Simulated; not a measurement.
# K4O6Pb4, r2SCAN: a self-consistent calculation at fixed positions

Program: an electronic-structure code (development build), plane waves with its own PAW datasets. The cell is a slab in vacuum. It was generated, and needn't be a real material.

## Input

Lengths are in Å, energies in eV and positions fractional. Keys for the starting density, mixing and convergence are left out.

```yaml
crystal:
  lattice:
    - [7.359082, 0.0, 0.0]
    - [-2.606871, -7.026352, 0.0]
    - [0.0, 0.0, 21.84010114]
  atoms:
    - { symbol: K, position: [0.091823, 0.953853, 0.41173235] }
    - { symbol: K, position: [0.255524, 0.683337, 0.54078567] }
    - { symbol: K, position: [0.823684, 0.208385, 0.52772532] }
    - { symbol: K, position: [0.569005, 0.379258, 0.40116066] }
    - { symbol: O, position: [0.223608, 0.341712, 0.4704422] }
    - { symbol: O, position: [0.880583, 0.523773, 0.61080766] }
    - { symbol: O, position: [0.448974, 0.035338, 0.48162431] }
    - { symbol: O, position: [0.913789, 0.576484, 0.45762446] }
    - { symbol: O, position: [0.031105, 0.953141, 0.55084987] }
    - { symbol: O, position: [0.839252, 0.15936, 0.38919234] }
    - { symbol: Pb, position: [0.311023, 0.187805, 0.54231956] }
    - { symbol: Pb, position: [0.786311, 0.682054, 0.53937579] }
    - { symbol: Pb, position: [0.070814, 0.434196, 0.39732232] }
    - { symbol: Pb, position: [0.570087, 0.918125, 0.40047679] }
kpoints:
  mp_grid: { grid: [3, 3, 1], shift: [0.5, 0.5, 0.0] }
magnetization:
  spin_polarized: false
scf:
  occupations: { method: methfessel_paxton, width: 0.0493 }
  lower_state_search: "off"
hamiltonian:
  pseudopotentials: { kind: paw }
  xc: r2scan
efield:
  axis: 3
  dipole_correction: true
  amplitude: 0.091
basis:
  ecutwfc: 500
```

## Result

- Free energy: -57264.5273 eV per cell, -4090.3234 eV per atom (its zero depends on the PAW datasets)
- Energy extrapolated to zero smearing: -57264.5274 eV per cell
- Valence electrons: 128
- k-points at the start of the run: 5
- Spin: not polarised

Electrons near each atom are the smooth valence density's integral over a sphere (radii in Å: K 1.40, O 0.95, Pb 1.40). The spheres may overlap, only waves up to 11 Å⁻¹ are summed, and the values aren't ionic charges.

| Atom | Electrons |
|---|---|
| K 1 | 7.84 |
| K 2 | 7.83 |
| K 3 | 7.84 |
| K 4 | 7.84 |
| O 5 | 5.64 |
| O 6 | 5.43 |
| O 7 | 5.60 |
| O 8 | 5.60 |
| O 9 | 5.60 |
| O 10 | 5.62 |
| Pb 11 | 12.04 |
| Pb 12 | 11.98 |
| Pb 13 | 12.05 |
| Pb 14 | 11.96 |

Long-wave Fourier components of the smooth valence density, as its integral over the cell times exp(-iG·r), in electrons:

| h k l | d, Å | Re | Im |
|---|---|---|---|
| 0 0 1 | 21.840 | -113 | -16.7 |
| 0 0 2 | 10.920 | 75.9 | 23.7 |
| 0 0 3 | 7.280 | -31.2 | -16.8 |
| 0 1 0 | 7.026 | -0.19 | -8.45 |
| 1 0 0 | 6.899 | 14.8 | 2.14 |
| 0 1 1 | 6.689 | -6.82 | 3.74 |
| 0 1 -1 | 6.689 | 5.54 | 10.4 |
| 1 0 1 | 6.579 | -11.9 | 1.93 |
| 1 0 -1 | 6.579 | -13.4 | -2.59 |
| 1 -1 0 | 6.096 | -6.30 | -7.36 |
| 0 1 2 | 5.909 | 12.2 | 0.72 |
| 0 1 -2 | 5.909 | -7.13 | -8.22 |
| 1 -1 1 | 5.871 | 16.1 | 15.9 |
| 1 -1 -1 | 5.871 | -8.77 | 0.75 |

This state isn't known to be the ground state.
